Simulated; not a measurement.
# BaB2O5Cu, r2SCAN +U: a self-consistent calculation at fixed positions

Program: an electronic-structure code (development build), plane waves with its own PAW datasets. The cell is a slab in vacuum. It was generated, and needn't be a real material.

## Input

Lengths are in Å, energies in eV and positions fractional. Keys for the starting density, mixing and convergence are left out.

```yaml
crystal:
  lattice:
    - [4.029902, 0.0, 0.0]
    - [-0.34385, 5.675406, 0.0]
    - [0.0, 0.0, 16.942917]
  atoms:
    - { symbol: Ba, position: [0.032487, 0.135175, 0.117394] }
    - { symbol: B, position: [0.726588, 0.436062, 0.271846] }
    - { symbol: B, position: [0.43945, 0.664879, 0.160922] }
    - { symbol: O, position: [0.578982, 0.469379, 0.192148] }
    - { symbol: O, position: [0.866019, 0.222497, 0.289744] }
    - { symbol: O, position: [0.26909, 0.6153, 0.087993] }
    - { symbol: O, position: [0.502531, 0.251423, 0.011841] }
    - { symbol: O, position: [0.536008, 0.895292, 0.197329] }
    - { symbol: Cu, position: [0.601129, 0.907463, 0.303383] }
kpoints:
  mp_grid: { grid: [5, 3, 1], shift: [0.0, 0.5, 0.0] }
magnetization:
  spin_polarized: true
scf:
  occupations: { method: fermi_dirac, width: 0.0204 }
hamiltonian:
  pseudopotentials: { kind: paw }
  xc: r2scan
  hubbard: { projectors: atomic, sites: [{ species: Cu, l: d, u_eff: 2.96 }] }
basis:
  ecutwfc: 500
```

## Result

- Free energy: -15749.7854 eV per cell, -1749.9762 eV per atom (its zero depends on the PAW datasets)
- Energy extrapolated to zero smearing: -15749.7816 eV per cell
- Valence electrons: 65
- k-points at the start of the run: 8
- Spin: collinear
- Total spin moment of the cell: about 1.0 μB

Electrons near each atom are the smooth valence density's integral over a sphere (radii in Å: Ba 1.40, B 1.15, O 0.95, Cu 1.40). The spheres may overlap, only waves up to 11 Å⁻¹ are summed, and the values aren't ionic charges. The spin moments are the program's own, from other spheres that don't overlap.

| Atom | Electrons | Spin moment, μB |
|---|---|---|
| Ba 1 | 7.32 | 0.00 |
| B 2 | 3.61 | -0.07 |
| B 3 | 4.70 | 0.00 |
| O 4 | 5.95 | -0.04 |
| O 5 | 5.74 | -0.01 |
| O 6 | 5.70 | 0.07 |
| O 7 | 5.24 | 1.34 |
| O 8 | 5.81 | 0.01 |
| Cu 9 | 18.55 | 0.07 |

Eigenvalues of the Hubbard occupation matrices (spin up; spin down):

- Cu 9 3d: 0.95 0.99 0.99 1.00 1.00; 0.89 0.99 0.99 1.00 1.00

Long-wave Fourier components of the smooth valence density, as its integral over the cell times exp(-iG·r), in electrons:

| h k l | d, Å | Re | Im |
|---|---|---|---|
| 0 0 1 | 16.943 | 15.8 | -50.0 |
| 0 0 2 | 8.472 | -22.8 | -9.45 |
| 0 1 0 | 5.675 | 11.4 | 0.30 |
| 0 0 3 | 5.648 | 8.29 | 8.47 |
| 0 1 1 | 5.381 | -1.47 | -17.4 |
| 0 1 -1 | 5.381 | -10.9 | 5.58 |
| 0 1 2 | 4.715 | -12.9 | 1.53 |
| 0 1 -2 | 4.715 | -8.66 | -18.5 |
| 0 0 4 | 4.236 | 5.22 | -16.4 |
| 1 0 0 | 4.022 | -21.4 | 11.8 |
| 0 1 3 | 4.003 | 8.92 | 5.39 |
| 0 1 -3 | 4.003 | 13.7 | -10.1 |
| 1 0 1 | 3.914 | 11.2 | 8.12 |
| 1 0 -1 | 3.914 | -16.3 | -25.1 |

This state isn't known to be the ground state.
